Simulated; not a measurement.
# NaBiRb2Br6, PBE: a self-consistent calculation at fixed positions

Program: an electronic-structure code (development build), plane waves with its own PAW datasets. The cell is a known structure type with other elements put in, then strained and with its atoms displaced. It was generated, and needn't be a real material.

## Input

Lengths are in Å, energies in eV and positions fractional. Keys for the starting density, mixing and convergence are left out.

```yaml
crystal:
  lattice:
    - [0.109949, 5.522411, 5.480231]
    - [5.60821, 0.058415, 5.531764]
    - [5.660226, 5.62596, 0.0064]
  atoms:
    - { symbol: Na, position: [0.941129, 0.016465, 0.027863] }
    - { symbol: Bi, position: [0.512239, 0.507196, 0.541636] }
    - { symbol: Rb, position: [0.259953, 0.218925, 0.2676] }
    - { symbol: Rb, position: [0.726794, 0.798621, 0.76808] }
    - { symbol: Br, position: [0.743733, 0.249485, 0.286825] }
    - { symbol: Br, position: [0.272291, 0.744818, 0.195778] }
    - { symbol: Br, position: [0.247042, 0.792393, 0.737736] }
    - { symbol: Br, position: [0.7624, 0.264256, 0.743525] }
    - { symbol: Br, position: [0.29372, 0.274996, 0.702213] }
    - { symbol: Br, position: [0.72435, 0.807049, 0.2189] }
kpoints:
  mp_grid: { grid: [3, 3, 3], shift: [0.0, 0.5, 0.0] }
magnetization:
  spin_polarized: false
scf:
  occupations: { method: fermi_dirac }
  lower_state_search: "off"
hamiltonian:
  pseudopotentials: { kind: paw }
  xc: pbe
basis:
  ecutwfc: 420
```

## Result

- Free energy: -37128.2224 eV per cell, -3712.8222 eV per atom (its zero depends on the PAW datasets)
- Energy extrapolated to zero smearing: -37128.2224 eV per cell
- Valence electrons: 84
- k-points at the start of the run: 14
- Spin: not polarised

Electrons near each atom are the smooth valence density's integral over a sphere (radii in Å: Na 1.40, Bi 1.40, Rb 1.40, Br 1.40). The spheres may overlap, only waves up to 11 Å⁻¹ are summed, and the values aren't ionic charges.

| Atom | Electrons |
|---|---|
| Na 1 | 8.53 |
| Bi 2 | 12.78 |
| Rb 3 | 7.43 |
| Rb 4 | 7.43 |
| Br 5 | 6.11 |
| Br 6 | 6.08 |
| Br 7 | 6.12 |
| Br 8 | 6.20 |
| Br 9 | 6.16 |
| Br 10 | 6.17 |

Long-wave Fourier components of the smooth valence density, as its integral over the cell times exp(-iG·r), in electrons:

| h k l | d, Å | Re | Im |
|---|---|---|---|
| 1 1 1 | 6.465 | -4.42 | 5.69 |
| 0 0 1 | 6.456 | -4.70 | 1.80 |
| 0 1 0 | 6.377 | 1.21 | -0.74 |
| 1 0 0 | 6.298 | -9.36 | 3.94 |
| 0 1 1 | 5.577 | 16.7 | 0.39 |
| 1 0 1 | 5.543 | 16.1 | -0.83 |
| 1 1 0 | 5.502 | 17.3 | 1.60 |
| 1 1 2 | 3.990 | 18.2 | -7.54 |
| 1 2 1 | 3.938 | 18.2 | -0.43 |
| 0 1 -1 | 3.922 | 19.8 | 8.83 |
| 1 0 -1 | 3.896 | 18.4 | 6.37 |
| 2 1 1 | 3.889 | 18.0 | -1.84 |
| 1 -1 0 | 3.875 | 17.5 | 4.96 |
| 1 2 2 | 3.392 | 7.09 | 3.69 |

This state isn't known to be the ground state.
